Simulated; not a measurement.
# C2Co2Cr2, PBE: a self-consistent calculation at fixed positions

Program: an electronic-structure code (development build), plane waves with its own PAW datasets. The cell is a known structure type with other elements put in, then strained and with its atoms displaced. It was generated, and needn't be a real material.

## Input

Lengths are in Å, energies in eV and positions fractional. Keys for the starting density, mixing and convergence are left out.

```yaml
crystal:
  lattice:
    - [3.815695, 0.002983, -0.008181]
    - [-1.905264, 3.283917, 0.022303]
    - [-0.010286, 0.026442, 4.771398]
  atoms:
    - { symbol: C, position: [0.331154, 0.66615, 0.754526] }
    - { symbol: C, position: [0.666353, 0.323134, 0.249771] }
    - { symbol: Co, position: [0.334603, 0.668502, 0.255203] }
    - { symbol: Co, position: [0.673118, 0.342844, 0.754413] }
    - { symbol: Cr, position: [0.008905, 0.999007, 0.004433] }
    - { symbol: Cr, position: [0.003031, 0.995038, 0.499028] }
kpoints:
  mp_grid: { grid: [5, 6, 4], shift: [0.5, 0.5, 0.0] }
magnetization:
  spin_polarized: false
scf:
  occupations: { method: fermi_dirac }
  lower_state_search: "off"
hamiltonian:
  pseudopotentials: { kind: paw }
  xc: pbe
basis:
  ecutwfc: 420
```

## Result

- Free energy: -17504.8870 eV per cell, -2917.4812 eV per atom (its zero depends on the PAW datasets)
- Energy extrapolated to zero smearing: -17504.7469 eV per cell
- Valence electrons: 70
- k-points at the start of the run: 60
- Spin: not polarised

Electrons near each atom are the smooth valence density's integral over a sphere (radii in Å: C 1.06, Co 1.39, Cr 1.40). The spheres may overlap, only waves up to 11 Å⁻¹ are summed, and the values aren't ionic charges.

| Atom | Electrons |
|---|---|
| C 1 | 3.55 |
| C 2 | 3.56 |
| Co 3 | 17.16 |
| Co 4 | 17.13 |
| Cr 5 | 13.77 |
| Cr 6 | 13.76 |

Long-wave Fourier components of the smooth valence density, as its integral over the cell times exp(-iG·r), in electrons:

| h k l | d, Å | Re | Im |
|---|---|---|---|
| 0 0 1 | 4.771 | 0.02 | -0.40 |
| 1 0 0 | 3.302 | 4.62 | -0.46 |
| 1 -1 0 | 3.297 | 4.22 | -1.21 |
| 0 1 0 | 3.285 | 3.81 | 0.79 |
| 1 -1 -1 | 2.724 | -17.4 | -0.72 |
| 0 1 1 | 2.720 | 16.8 | -1.95 |
| 1 0 1 | 2.717 | -17.4 | 0.49 |
| 1 0 -1 | 2.713 | 17.4 | 0.02 |
| 1 -1 1 | 2.701 | 17.3 | -0.66 |
| 0 1 -1 | 2.692 | -16.8 | 0.37 |
| 0 0 2 | 2.386 | -9.64 | 1.08 |
| 1 -1 -2 | 1.941 | 23.0 | 0.23 |
| 0 1 2 | 1.941 | 23.1 | -0.95 |
| 1 0 2 | 1.935 | 22.7 | -1.54 |

This state isn't known to be the ground state.
